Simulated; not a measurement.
# Cl8Be6Au2, r2SCAN: a self-consistent calculation at fixed positions

Program: an electronic-structure code (development build), plane waves with its own PAW datasets. The cell is a known structure type with other elements put in, at an estimated volume. It was generated, and needn't be a real material.

## Input

Lengths are in Å, energies in eV and positions fractional. Keys for the starting density, mixing and convergence are left out.

```yaml
crystal:
  lattice:
    - [5.558042, 0.0, 0.0]
    - [-2.779021, 4.813406, 0.0]
    - [0.0, 0.0, 10.799007]
  atoms:
    - { symbol: Cl, position: [0.66667, 0.33333, 0.25] }
    - { symbol: Cl, position: [0.33333, 0.66667, 0.75] }
    - { symbol: Be, position: [0.0, 0.0, 0.0] }
    - { symbol: Be, position: [0.0, 0.0, 0.5] }
    - { symbol: Cl, position: [0.66629, 0.0, 0.0] }
    - { symbol: Cl, position: [0.33371, 0.33371, 0.5] }
    - { symbol: Cl, position: [0.0, 0.66629, 0.0] }
    - { symbol: Cl, position: [0.66629, 0.0, 0.5] }
    - { symbol: Cl, position: [0.33371, 0.33371, 0.0] }
    - { symbol: Cl, position: [0.0, 0.66629, 0.5] }
    - { symbol: Au, position: [0.33333, 0.66667, 0.25] }
    - { symbol: Au, position: [0.66667, 0.33333, 0.75] }
    - { symbol: Be, position: [0.33333, 0.66667, 0.57075] }
    - { symbol: Be, position: [0.33334, 0.66667, 0.92925] }
    - { symbol: Be, position: [0.66667, 0.33333, 0.07075] }
    - { symbol: Be, position: [0.66667, 0.33334, 0.42925] }
kpoints:
  mp_grid: { grid: [4, 4, 2], shift: [0.0, 0.0, 0.5] }
magnetization:
  spin_polarized: false
scf:
  occupations: { method: gaussian, width: 0.0475 }
  lower_state_search: "off"
hamiltonian:
  pseudopotentials: { kind: paw }
  xc: r2scan
basis:
  ecutwfc: 500
```

## Result

- Free energy: -35556.3253 eV per cell, -2222.2703 eV per atom (its zero depends on the PAW datasets)
- Energy extrapolated to zero smearing: -35556.3197 eV per cell
- Valence electrons: 106
- k-points at the start of the run: 4
- Spin: not polarised

Electrons near each atom are the smooth valence density's integral over a sphere (radii in Å: Cl 1.28, Be 1.31, Au 1.40). The spheres may overlap, only waves up to 11 Å⁻¹ are summed, and the values aren't ionic charges.

| Atom | Electrons |
|---|---|
| Cl 1 | 6.40 |
| Cl 2 | 6.40 |
| Be 3 | 3.16 |
| Be 4 | 3.16 |
| Cl 5 | 6.50 |
| Cl 6 | 6.50 |
| Cl 7 | 6.50 |
| Cl 8 | 6.50 |
| Cl 9 | 6.50 |
| Cl 10 | 6.50 |
| Au 11 | 17.87 |
| Au 12 | 17.87 |
| Be 13 | 2.73 |
| Be 14 | 2.73 |
| Be 15 | 2.73 |
| Be 16 | 2.73 |

Long-wave Fourier components of the smooth valence density, as its integral over the cell times exp(-iG·r), in electrons:

| h k l | d, Å | Re | Im |
|---|---|---|---|
| 0 0 2 | 5.399 | -5.92 | 0.00 |
| 0 1 0 | 4.813 | -20.9 | 0.00 |
| 1 0 0 | 4.813 | -20.9 | 0.00 |
| 1 -1 0 | 4.813 | -20.9 | 0.00 |
| 0 1 1 | 4.396 | 16.3 | 0.00 |
| 0 1 -1 | 4.396 | -16.3 | 0.00 |
| 1 0 1 | 4.396 | -16.3 | 0.00 |
| 1 0 -1 | 4.396 | 16.3 | 0.00 |
| 1 -1 1 | 4.396 | 16.3 | 0.00 |
| 1 -1 -1 | 4.396 | -16.3 | 0.00 |
| 0 1 2 | 3.593 | 18.5 | 0.00 |
| 0 1 -2 | 3.593 | 18.5 | 0.00 |
| 1 0 2 | 3.593 | 18.5 | 0.00 |
| 1 0 -2 | 3.593 | 18.5 | 0.00 |

This state isn't known to be the ground state.
